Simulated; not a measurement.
# I2Ba2H2, PBE: a self-consistent calculation at fixed positions

Program: an electronic-structure code (development build), plane waves with its own PAW datasets. The cell is strained, with displaced atoms. It was generated, and needn't be a real material.

## Input

Lengths are in Å, energies in eV and positions fractional. Keys for the starting density, mixing and convergence are left out.

```yaml
crystal:
  lattice:
    - [4.774739, -0.028284, 0.036526]
    - [-0.028284, 4.575906, -0.04904]
    - [0.06004, -0.08061, 7.748249]
  atoms:
    - { symbol: I, position: [0.243443, 0.241488, 0.66311] }
    - { symbol: I, position: [0.745015, 0.752133, 0.340812] }
    - { symbol: Ba, position: [0.244227, 0.244847, 0.167775] }
    - { symbol: Ba, position: [0.755139, 0.736891, 0.827394] }
    - { symbol: H, position: [0.745065, 0.26538, 0.005277] }
    - { symbol: H, position: [0.243715, 0.748851, 0.001841] }
kpoints:
  mp_grid: { grid: [4, 4, 3], shift: [0.0, 0.0, 0.5] }
magnetization:
  spin_polarized: false
scf:
  occupations: { method: fermi_dirac }
  lower_state_search: "off"
hamiltonian:
  pseudopotentials: { kind: paw }
  xc: pbe
basis:
  ecutwfc: 420
```

## Result

- Free energy: -26963.9951 eV per cell, -4493.9992 eV per atom (its zero depends on the PAW datasets)
- Energy extrapolated to zero smearing: -26963.9951 eV per cell
- Valence electrons: 56
- k-points at the start of the run: 26
- Spin: not polarised

Electrons near each atom are the smooth valence density's integral over a sphere (radii in Å: I 1.40, Ba 1.40, H 0.66). The spheres may overlap, only waves up to 11 Å⁻¹ are summed, and the values aren't ionic charges.

| Atom | Electrons |
|---|---|
| I 1 | 15.15 |
| I 2 | 15.15 |
| Ba 3 | 7.35 |
| Ba 4 | 7.35 |
| H 5 | 0.64 |
| H 6 | 0.64 |

Long-wave Fourier components of the smooth valence density, as its integral over the cell times exp(-iG·r), in electrons:

| h k l | d, Å | Re | Im |
|---|---|---|---|
| 0 0 1 | 7.746 | -6.58 | 0.27 |
| 1 0 0 | 4.774 | 0.57 | 0.01 |
| 0 1 0 | 4.575 | 0.49 | 0.01 |
| 1 0 1 | 4.092 | 12.3 | 0.35 |
| 1 0 -1 | 4.037 | -12.0 | -1.17 |
| 0 1 -1 | 3.976 | -12.7 | -0.33 |
| 0 1 1 | 3.904 | 11.4 | -0.49 |
| 0 0 2 | 3.873 | -14.2 | 0.02 |
| 1 -1 0 | 3.323 | 28.3 | -0.22 |
| 1 1 0 | 3.284 | -28.0 | -1.71 |
| 1 -1 1 | 3.083 | -8.34 | -0.29 |
| 1 0 2 | 3.030 | -24.4 | -0.41 |
| 1 1 -1 | 3.028 | 8.48 | 0.57 |
| 1 -1 -1 | 3.026 | -9.96 | -0.70 |

This state isn't known to be the ground state.
